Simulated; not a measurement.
# YMoPdGe2, r2SCAN: a self-consistent calculation at fixed positions

Program: an electronic-structure code (development build), plane waves with its own PAW datasets. The cell is a crystal's, with a point defect. It was generated, and needn't be a real material.

## Input

Lengths are in Å, energies in eV and positions fractional. Keys for the starting density, mixing and convergence are left out.

```yaml
crystal:
  lattice:
    - [0.023683, 4.285121, 0.014953]
    - [4.303188, 0.023683, 0.056785]
    - [2.095692, 2.136564, -5.006296]
  atoms:
    - { symbol: "Y", position: [0.988407, 0.996285, 0.007042] }
    - { symbol: Mo, position: [0.718096, 0.223914, 0.521109] }
    - { symbol: Pd, position: [0.213328, 0.729069, 0.530088] }
    - { symbol: Ge, position: [0.416949, 0.365463, 0.237689] }
    - { symbol: Ge, position: [0.593124, 0.641963, 0.744004] }
kpoints:
  mp_grid: { grid: [5, 5, 4], shift: [0.5, 0.0, 0.5] }
magnetization:
  spin_polarized: false
scf:
  occupations: { method: fermi_dirac }
  lower_state_search: "off"
hamiltonian:
  pseudopotentials: { kind: paw }
  xc: r2scan
basis:
  ecutwfc: 500
```

## Result

- Free energy: -24421.0549 eV per cell, -4884.2110 eV per atom (its zero depends on the PAW datasets)
- Energy extrapolated to zero smearing: -24421.0021 eV per cell
- Valence electrons: 71
- k-points at the start of the run: 50
- Spin: not polarised

Electrons near each atom are the smooth valence density's integral over a sphere (radii in Å: Y 1.40, Mo 1.40, Pd 1.40, Ge 1.40). The spheres may overlap, only waves up to 11 Å⁻¹ are summed, and the values aren't ionic charges.

| Atom | Electrons |
|---|---|
| Y 1 | 8.75 |
| Mo 2 | 12.83 |
| Pd 3 | 17.57 |
| Ge 4 | 13.30 |
| Ge 5 | 13.61 |

Long-wave Fourier components of the smooth valence density, as its integral over the cell times exp(-iG·r), in electrons:

| h k l | d, Å | Re | Im |
|---|---|---|---|
| 0 0 1 | 5.041 | -17.7 | 4.05 |
| 0 1 0 | 3.995 | -7.73 | 4.56 |
| 1 0 0 | 3.953 | -10.9 | -2.82 |
| 1 0 1 | 3.934 | -5.13 | 3.97 |
| 0 1 1 | 3.919 | -11.5 | -4.78 |
| 1 1 1 | 3.053 | 5.37 | -3.59 |
| 1 -1 0 | 3.019 | 4.24 | -1.35 |
| 0 1 -1 | 2.683 | 19.4 | -4.40 |
| 1 0 -1 | 2.653 | 11.5 | 2.96 |
| 1 1 0 | 2.639 | 23.0 | 6.36 |
| 1 0 2 | 2.636 | 18.1 | -2.56 |
| 0 1 2 | 2.615 | 17.1 | 4.23 |
| 1 -1 1 | 2.606 | 15.9 | -1.77 |
| 1 1 2 | 2.584 | 19.0 | 0.43 |

This state isn't known to be the ground state.
